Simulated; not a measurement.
# Br8Au2Hf2, a composed functional: a self-consistent calculation at fixed positions

Program: an electronic-structure code (development build), plane waves with its own PAW datasets. The cell is a known structure type with other elements put in, at an estimated volume. It was generated, and needn't be a real material.

## Input

Lengths are in Å, energies in eV and positions fractional. Keys for the starting density, mixing and convergence are left out.

```yaml
crystal:
  lattice:
    - [6.227682, 0.0, 6.149455]
    - [0.0, 6.016111, 0.0]
    - [-3.74334, 0.0, 6.149455]
  atoms:
    - { symbol: Br, position: [0.1183, 0.9835, 0.26] }
    - { symbol: Br, position: [0.3817, 0.4835, 0.24] }
    - { symbol: Br, position: [0.8817, 0.0165, 0.74] }
    - { symbol: Br, position: [0.6183, 0.5165, 0.76] }
    - { symbol: Br, position: [0.1691, 0.2949, 0.8728] }
    - { symbol: Br, position: [0.3309, 0.7949, 0.6272] }
    - { symbol: Br, position: [0.8309, 0.7051, 0.1272] }
    - { symbol: Br, position: [0.6691, 0.2051, 0.3728] }
    - { symbol: Au, position: [0.0, 0.0, 0.0] }
    - { symbol: Au, position: [0.5, 0.5, 0.5] }
    - { symbol: Hf, position: [0.0, 0.5, 0.5] }
    - { symbol: Hf, position: [0.5, 0.0, 0.0] }
kpoints:
  mp_grid: { grid: [2, 3, 3], shift: [0.5, 0.5, 0.5] }
magnetization:
  spin_polarized: false
scf:
  occupations: { method: fermi_dirac }
  lower_state_search: "off"
hamiltonian:
  pseudopotentials: { kind: paw }
  xc: { exchange: r2scan, correlation: pbesol }
total_charge: 1
basis:
  ecutwfc: 500
```

## Result

- Free energy: -80240.2034 eV per cell, -6686.6836 eV per atom (its zero depends on the PAW datasets)
- Energy extrapolated to zero smearing: -80239.9379 eV per cell
- Valence electrons: 145
- k-points at the start of the run: 6
- Spin: not polarised

Electrons near each atom are the smooth valence density's integral over a sphere (radii in Å: Br 1.40, Au 1.40, Hf 1.40). The spheres may overlap, only waves up to 11 Å⁻¹ are summed, and the values aren't ionic charges.

| Atom | Electrons |
|---|---|
| Br 1 | 6.17 |
| Br 2 | 6.17 |
| Br 3 | 6.17 |
| Br 4 | 6.17 |
| Br 5 | 6.16 |
| Br 6 | 6.16 |
| Br 7 | 6.16 |
| Br 8 | 6.16 |
| Au 9 | 18.19 |
| Au 10 | 18.19 |
| Hf 11 | 23.35 |
| Hf 12 | 23.35 |

Long-wave Fourier components of the smooth valence density, as its integral over the cell times exp(-iG·r), in electrons:

| h k l | d, Å | Re | Im |
|---|---|---|---|
| 1 0 1 | 6.149 | -6.53 | 0.00 |
| 1 1 0 | 4.914 | -0.09 | 0.00 |
| 1 -1 0 | 4.914 | -0.09 | 0.00 |
| 1 0 -1 | 4.887 | -4.96 | 0.00 |
| 0 1 1 | 4.564 | 67.0 | 0.00 |
| 0 1 -1 | 4.564 | 67.0 | 0.00 |
| 1 1 1 | 4.300 | -3.20 | 0.00 |
| 1 -1 1 | 4.300 | 3.20 | 0.00 |
| 2 0 0 | 4.259 | 62.1 | 0.00 |
| 1 1 -1 | 3.793 | -16.0 | 0.00 |
| 1 -1 -1 | 3.793 | 16.0 | 0.00 |
| 0 0 2 | 3.503 | 48.8 | 0.00 |
| 2 1 0 | 3.476 | -10.3 | 0.00 |
| 2 -1 0 | 3.476 | 10.3 | 0.00 |

This state isn't known to be the ground state.
